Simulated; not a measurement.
# B2Ir3, PBE: a self-consistent calculation at fixed positions

Program: an electronic-structure code (development build), plane waves with its own PAW datasets. The cell is a crystal's, with a point defect. It was generated, and needn't be a real material.

## Input

Lengths are in Å, energies in eV and positions fractional. Keys for the starting density, mixing and convergence are left out.

```yaml
crystal:
  lattice:
    - [2.805598, 4.729466, -0.004326]
    - [2.79568, -4.723733, 0.016476]
    - [0.014259, 0.006881, -3.182872]
  atoms:
    - { symbol: B, position: [0.35272, 0.692611, 0.960747] }
    - { symbol: B, position: [0.655923, 0.331925, 0.028481] }
    - { symbol: Ir, position: [0.48157, 0.022427, 0.494849] }
    - { symbol: Ir, position: [0.986825, 0.474775, 0.558378] }
    - { symbol: Ir, position: [0.459558, 0.505463, 0.49049] }
kpoints:
  mp_grid: { grid: [4, 4, 6], shift: [0.5, 0.5, 0.5] }
magnetization:
  spin_polarized: false
scf:
  occupations: { method: fermi_dirac }
  lower_state_search: "off"
hamiltonian:
  pseudopotentials: { kind: paw }
  xc: pbe
basis:
  ecutwfc: 420
```

## Result

- Free energy: -36115.5831 eV per cell, -7223.1166 eV per atom (its zero depends on the PAW datasets)
- Energy extrapolated to zero smearing: -36115.5108 eV per cell
- Valence electrons: 57
- k-points at the start of the run: 48
- Spin: not polarised

Electrons near each atom are the smooth valence density's integral over a sphere (radii in Å: B 1.15, Ir 1.40). The spheres may overlap, only waves up to 11 Å⁻¹ are summed, and the values aren't ionic charges.

| Atom | Electrons |
|---|---|
| B 1 | 3.10 |
| B 2 | 2.98 |
| Ir 3 | 16.08 |
| Ir 4 | 15.99 |
| Ir 5 | 16.14 |

Long-wave Fourier components of the smooth valence density, as its integral over the cell times exp(-iG·r), in electrons:

| h k l | d, Å | Re | Im |
|---|---|---|---|
| 1 0 0 | 4.823 | -15.5 | -3.76 |
| 0 1 0 | 4.814 | -15.2 | -3.42 |
| 1 -1 0 | 4.727 | -15.5 | 1.36 |
| 0 0 1 | 3.183 | -27.8 | 2.93 |
| 1 1 0 | 2.801 | -6.98 | -0.13 |
| 2 -1 0 | 2.749 | -6.15 | -1.57 |
| 1 -2 0 | 2.744 | -5.89 | -8.26 |
| 1 0 1 | 2.662 | 7.74 | 6.42 |
| 0 1 -1 | 2.655 | 7.16 | 5.16 |
| 0 1 1 | 2.655 | 7.18 | -0.59 |
| 1 0 -1 | 2.651 | 7.74 | -1.28 |
| 1 -1 1 | 2.645 | 6.52 | -4.36 |
| 1 -1 -1 | 2.635 | 7.63 | 2.41 |
| 2 0 0 | 2.412 | 21.1 | 6.79 |

This state isn't known to be the ground state.
